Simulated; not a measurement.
# Sn2Ir2, LDA with spin-orbit coupling: a self-consistent calculation at fixed positions

Program: an electronic-structure code (development build), plane waves with its own PAW datasets. The cell is a known structure type with other elements put in, at an estimated volume. It was generated, and needn't be a real material.

## Input

Lengths are in Å, energies in eV and positions fractional. Keys for the starting density, mixing and convergence are left out.

```yaml
crystal:
  lattice:
    - [0.0, 2.54082258, 2.54082258]
    - [2.54082258, 0.0, 2.54082258]
    - [5.08164517, 5.08164517, 0.0]
  atoms:
    - { symbol: Sn, position: [0.0, 0.0, 0.0] }
    - { symbol: Sn, position: [0.0, 0.0, 0.5] }
    - { symbol: Ir, position: [0.5, 0.5, 0.25], spin: 1, spin_axis: [0.70711, 0.70711, 0.0] }
    - { symbol: Ir, position: [0.5, 0.5, 0.75], spin: 1, spin_axis: [0.70711, 0.70711, 0.0] }
kpoints:
  mp_grid: { grid: [6, 6, 3], shift: [0.0, 0.0, 0.5] }
magnetization:
  noncollinear: true
  spin_orbit: true
scf:
  occupations: { method: gaussian, width: 0.0138 }
hamiltonian:
  pseudopotentials: { kind: paw_fr }
  xc: lda
basis:
  ecutwfc: 420
```

## Result

- Free energy: -35149.2673 eV per cell, -8787.3168 eV per atom (its zero depends on the PAW datasets)
- Energy extrapolated to zero smearing: -35149.2669 eV per cell
- Valence electrons: 62
- k-points at the start of the run: 34
- Spin: spinor wavefunctions, with every site's spin moment under 0.01 μB

Electrons near each atom are the smooth valence density's integral over a sphere (radii in Å: Sn 1.40, Ir 1.40). The spheres may overlap, only waves up to 11 Å⁻¹ are summed, and the values aren't ionic charges.

| Atom | Electrons |
|---|---|
| Sn 1 | 12.90 |
| Sn 2 | 12.90 |
| Ir 3 | 16.44 |
| Ir 4 | 16.44 |

Long-wave Fourier components of the smooth valence density, as its integral over the cell times exp(-iG·r), in electrons:

| h k l | d, Å | Re | Im |
|---|---|---|---|
| 0 0 2 | 2.934 | -3.65 | 0.00 |
| 1 1 2 | 2.934 | -3.62 | 0.00 |
| 0 1 0 | 2.934 | -3.62 | 0.00 |
| 1 0 0 | 2.934 | -3.62 | 0.00 |
| 0 1 2 | 2.541 | 30.4 | 0.00 |
| 1 0 2 | 2.541 | 30.4 | 0.00 |
| 1 1 0 | 2.541 | 30.4 | 0.00 |
| 1 1 4 | 1.797 | 18.1 | 0.00 |
| 0 1 -2 | 1.797 | 18.1 | 0.00 |
| 1 0 -2 | 1.797 | 18.1 | 0.00 |
| 1 2 2 | 1.797 | 18.1 | 0.00 |
| 1 -1 0 | 1.797 | 18.1 | 0.00 |
| 2 1 2 | 1.797 | 18.1 | 0.00 |
| 0 1 4 | 1.532 | 0.69 | 0.00 |

This state isn't known to be the ground state.
